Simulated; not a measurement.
# Eu2V4, PBEsol +U with spin-orbit coupling: a self-consistent calculation at fixed positions

Program: an electronic-structure code (development build), plane waves with its own PAW datasets. The cell is a known structure type with other elements put in, at an estimated volume. It was generated, and needn't be a real material.

## Input

Lengths are in Å, energies in eV and positions fractional. Keys for the starting density, mixing and convergence are left out.

```yaml
crystal:
  lattice:
    - [0.0, 9.11566822, 0.0]
    - [5.26293607, 0.0, 0.0]
    - [0.0, 0.0, 5.01910623]
  atoms:
    - { symbol: Eu, position: [0.0, 0.0, 0.0], spin: 7, spin_axis: [0.0804, 0.32916, 0.94084] }
    - { symbol: Eu, position: [0.5, 0.5, 0.0], spin: 7, spin_axis: [0.0804, 0.32916, 0.94084] }
    - { symbol: V, position: [0.33335, 0.99995, 0.5], spin: 2, spin_axis: [0.0804, 0.32916, 0.94084] }
    - { symbol: V, position: [0.83335, 0.49995, 0.5], spin: 2, spin_axis: [0.0804, 0.32916, 0.94084] }
    - { symbol: V, position: [0.16665, 0.50005, 0.5], spin: 2, spin_axis: [0.0804, 0.32916, 0.94084] }
    - { symbol: V, position: [0.66665, 5.0e-05, 0.5], spin: 2, spin_axis: [0.0804, 0.32916, 0.94084] }
kpoints:
  mp_grid: { grid: [2, 4, 4], shift: [0.0, 0.0, 0.5] }
magnetization:
  noncollinear: true
  spin_orbit: true
scf:
  occupations: { method: fermi_dirac, width: 0.0438 }
hamiltonian:
  pseudopotentials: { kind: paw_fr }
  xc: pbesol
  hubbard:
    projectors: all-electron-ortho-atomic
    sites:
      - { species: Eu, l: f, u_eff: 3.28 }
      - { species: V, l: d, u_eff: 1.66 }
basis:
  ecutwfc: 420
```

## Result

- Free energy: -28873.9262 eV per cell, -4812.3210 eV per atom (its zero depends on the PAW datasets)
- Energy extrapolated to zero smearing: -28873.9039 eV per cell
- Valence electrons: 86
- k-points at the start of the run: 16
- Spin: spinor wavefunctions
- Total spin moment of the cell: about (-0.7, 0.9, 31.1) μB

Electrons near each atom are the smooth valence density's integral over a sphere (radii in Å: Eu 1.40, V 1.40). The spheres may overlap, only waves up to 11 Å⁻¹ are summed, and the values aren't ionic charges. The spin moments are the program's own, under a smooth weight round each atom that overlaps its neighbours', so an atom can show some of a neighbour's spin and they needn't add up to the total.

| Atom | Electrons | Spin moment (x, y, z), μB |
|---|---|---|
| Eu 1 | 14.70 | -0.13, 0.21, 6.57 |
| Eu 2 | 14.70 | -0.13, 0.21, 6.57 |
| V 3 | 11.66 | -0.06, 0.07, 2.83 |
| V 4 | 11.66 | -0.06, 0.07, 2.83 |
| V 5 | 11.66 | -0.06, 0.07, 2.83 |
| V 6 | 11.66 | -0.06, 0.07, 2.83 |

Eigenvalues of the Hubbard occupation matrices (spin and orbital together):

- Eu 1 4f: 0.00 0.00 0.00 0.00 0.00 0.00 0.00 1.00 1.00 1.00 1.00 1.00 1.00 1.00
- Eu 2 4f: 0.00 0.00 0.00 0.00 0.00 0.00 0.00 1.00 1.00 1.00 1.00 1.00 1.00 1.00
- V 3 3d: 0.01 0.01 0.01 0.01 0.01 0.56 0.69 0.74 0.83 0.92
- V 4 3d: 0.01 0.01 0.01 0.01 0.01 0.56 0.69 0.74 0.83 0.92
- V 5 3d: 0.01 0.01 0.01 0.01 0.01 0.56 0.69 0.74 0.83 0.92
- V 6 3d: 0.01 0.01 0.01 0.01 0.01 0.56 0.69 0.74 0.83 0.92

Long-wave Fourier components of the smooth valence density, as its integral over the cell times exp(-iG·r), in electrons:

| h k l | d, Å | Re | Im |
|---|---|---|---|
| 0 0 1 | 5.019 | -16.7 | 0.00 |
| 1 1 0 | 4.558 | 4.67 | 0.00 |
| 1 -1 0 | 4.558 | 4.62 | 0.00 |
| 2 0 0 | 4.558 | 4.63 | 0.00 |
| 1 1 1 | 3.374 | 39.3 | 0.00 |
| 1 1 -1 | 3.374 | 39.3 | 0.00 |
| 1 -1 1 | 3.374 | 39.3 | 0.00 |
| 1 -1 -1 | 3.374 | 39.3 | 0.00 |
| 2 0 1 | 3.374 | 39.3 | 0.00 |
| 2 0 -1 | 3.374 | 39.3 | 0.00 |
| 0 2 0 | 2.631 | 47.7 | 0.00 |
| 3 1 0 | 2.631 | 47.7 | 0.00 |
| 3 -1 0 | 2.631 | 47.5 | 0.00 |
| 0 0 2 | 2.510 | 45.6 | 0.00 |

This state isn't known to be the ground state.
